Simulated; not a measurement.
# B4Tb2, r2SCAN +U: a self-consistent calculation at fixed positions

Program: an electronic-structure code (development build), plane waves with its own PAW datasets. The cell matches entry 1510844 of the Crystallography Open Database, at 1.021 times its volume per atom.

## Input

Lengths are in Å, energies in eV and positions fractional. Keys for the starting density, mixing and convergence are left out.

```yaml
crystal:
  lattice:
    - [3.31939795, 0.0, 0.0]
    - [-1.65969898, 2.87468342, 0.0]
    - [0.0, 0.0, 7.83209948]
  atoms:
    - { symbol: B, position: [0.3333, 0.6667, 0.25] }
    - { symbol: B, position: [0.3333, 0.6667, 0.75] }
    - { symbol: B, position: [0.6666, 0.3333, 0.25] }
    - { symbol: B, position: [0.6666, 0.3333, 0.75] }
    - { symbol: Tb, position: [0.0, 0.0, 0.0], spin: 6.0 }
    - { symbol: Tb, position: [0.0, 0.0, 0.5], spin: 6.0 }
kpoints:
  mp_grid: { grid: [6, 6, 3], shift: [0.0, 0.0, 0.0] }
magnetization:
  spin_polarized: true
scf:
  occupations: { method: fermi_dirac }
hamiltonian:
  pseudopotentials: { kind: paw }
  xc: r2scan
  hubbard:
    projectors: all-electron-ortho-atomic
    sites: [{ species: Tb, l: f, u_eff: 4.87 }]
basis:
  ecutwfc: 500
```

## Result

- Free energy: -20543.2468 eV per cell, -3423.8745 eV per atom (its zero depends on the PAW datasets)
- Energy extrapolated to zero smearing: -20543.2176 eV per cell
- Valence electrons: 50
- k-points at the start of the run: 56 (the crystal's symmetry wasn't imposed)
- Spin: collinear
- Total spin moment of the cell: about 12.6 μB

Electrons near each atom are the smooth valence density's integral over a sphere (radii in Å: B 1.15, Tb 1.40). The spheres may overlap, only waves up to 11 Å⁻¹ are summed, and the values aren't ionic charges. The spin moments are the program's own, from other spheres that don't overlap.

| Atom | Electrons | Spin moment, μB |
|---|---|---|
| B 1 | 2.92 | -0.02 |
| B 2 | 2.93 | -0.03 |
| B 3 | 2.93 | -0.03 |
| B 4 | 2.92 | -0.02 |
| Tb 5 | 16.91 | 6.12 |
| Tb 6 | 16.91 | 6.12 |

Long-wave Fourier components of the smooth valence density, as its integral over the cell times exp(-iG·r), in electrons:

| h k l | d, Å | Re | Im |
|---|---|---|---|
| 0 0 2 | 3.916 | 19.7 | 0.00 |
| 0 1 0 | 2.875 | 19.5 | 0.00 |
| 1 -1 0 | 2.875 | 19.5 | 0.00 |
| 1 0 0 | 2.875 | 19.5 | 0.00 |
| 0 1 2 | 2.317 | 19.7 | 0.00 |
| 0 1 -2 | 2.317 | 19.7 | 0.00 |
| 1 -1 2 | 2.317 | 19.7 | 0.00 |
| 1 -1 -2 | 2.317 | 19.7 | 0.00 |
| 1 0 2 | 2.317 | 19.7 | 0.00 |
| 1 0 -2 | 2.317 | 19.7 | 0.00 |
| 0 0 4 | 1.958 | 16.2 | 0.00 |
| 0 1 3 | 1.933 | 0.02 | 0.00 |
| 0 1 -3 | 1.933 | -0.02 | 0.00 |
| 1 -1 3 | 1.933 | 0.02 | 0.00 |

This state isn't known to be the ground state. An open f shell has many self-consistent states, and a run often ends in a higher one.
